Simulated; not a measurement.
# B4S4Te4Ga, r2SCAN: a self-consistent calculation at fixed positions

Program: an electronic-structure code (development build), plane waves with its own PAW datasets. The cell is a known structure type with other elements put in, at an estimated volume. It was generated, and needn't be a real material.

## Input

Lengths are in Å, energies in eV and positions fractional. Keys for the starting density, mixing and convergence are left out.

```yaml
crystal:
  lattice:
    - [0.0, 5.031949, 5.031949]
    - [5.031949, 0.0, 5.031949]
    - [5.031949, 5.031949, 0.0]
  atoms:
    - { symbol: B, position: [0.4025, 0.4025, 0.4025] }
    - { symbol: B, position: [0.7925, 0.4025, 0.4025] }
    - { symbol: B, position: [0.4025, 0.4025, 0.7925] }
    - { symbol: B, position: [0.4025, 0.7925, 0.4025] }
    - { symbol: S, position: [0.6338, 0.6338, 0.6338] }
    - { symbol: S, position: [0.0986, 0.6338, 0.6338] }
    - { symbol: S, position: [0.6338, 0.6338, 0.0986] }
    - { symbol: S, position: [0.6338, 0.0986, 0.6338] }
    - { symbol: Te, position: [0.1372, 0.1372, 0.1372] }
    - { symbol: Te, position: [0.5884, 0.1372, 0.1372] }
    - { symbol: Te, position: [0.1372, 0.1372, 0.5884] }
    - { symbol: Te, position: [0.1372, 0.5884, 0.1372] }
    - { symbol: Ga, position: [0.0, 0.0, 0.0] }
kpoints:
  mp_grid: { grid: [3, 3, 3], shift: [0.0, 0.0, 0.0] }
magnetization:
  spin_polarized: false
scf:
  occupations: { method: fermi_dirac }
  lower_state_search: "off"
hamiltonian:
  pseudopotentials: { kind: paw }
  xc: r2scan
basis:
  ecutwfc: 500
```

## Result

- Free energy: -36005.6276 eV per cell, -2769.6637 eV per atom (its zero depends on the PAW datasets)
- Energy extrapolated to zero smearing: -36005.5323 eV per cell
- Valence electrons: 113
- k-points at the start of the run: 4
- Spin: not polarised

Electrons near each atom are the smooth valence density's integral over a sphere (radii in Å: B 1.15, S 1.32, Te 1.40, Ga 1.40). The spheres may overlap, only waves up to 11 Å⁻¹ are summed, and the values aren't ionic charges.

| Atom | Electrons |
|---|---|
| B 1 | 2.16 |
| B 2 | 2.16 |
| B 3 | 2.16 |
| B 4 | 2.16 |
| S 5 | 5.08 |
| S 6 | 5.08 |
| S 7 | 5.08 |
| S 8 | 5.08 |
| Te 9 | 14.14 |
| Te 10 | 14.14 |
| Te 11 | 14.14 |
| Te 12 | 14.14 |
| Ga 13 | 12.78 |

Long-wave Fourier components of the smooth valence density, as its integral over the cell times exp(-iG·r), in electrons:

| h k l | d, Å | Re | Im |
|---|---|---|---|
| 0 1 0 | 5.810 | 15.7 | -17.5 |
| 1 0 0 | 5.810 | 15.7 | -17.5 |
| 1 1 1 | 5.810 | 15.7 | 17.5 |
| 0 0 1 | 5.810 | 15.7 | -17.5 |
| 0 1 1 | 5.032 | 4.21 | 0.00 |
| 1 0 1 | 5.032 | 4.21 | 0.00 |
| 1 1 0 | 5.032 | 4.21 | 0.00 |
| 1 2 1 | 3.558 | 11.6 | 0.00 |
| 2 1 1 | 3.558 | 11.6 | 0.00 |
| 0 1 -1 | 3.558 | 11.6 | 0.00 |
| 1 0 -1 | 3.558 | 11.6 | 0.00 |
| 1 1 2 | 3.558 | 11.6 | 0.00 |
| 1 -1 0 | 3.558 | 11.6 | 0.00 |
| 0 1 2 | 3.034 | 0.31 | -9.66 |

This state isn't known to be the ground state.
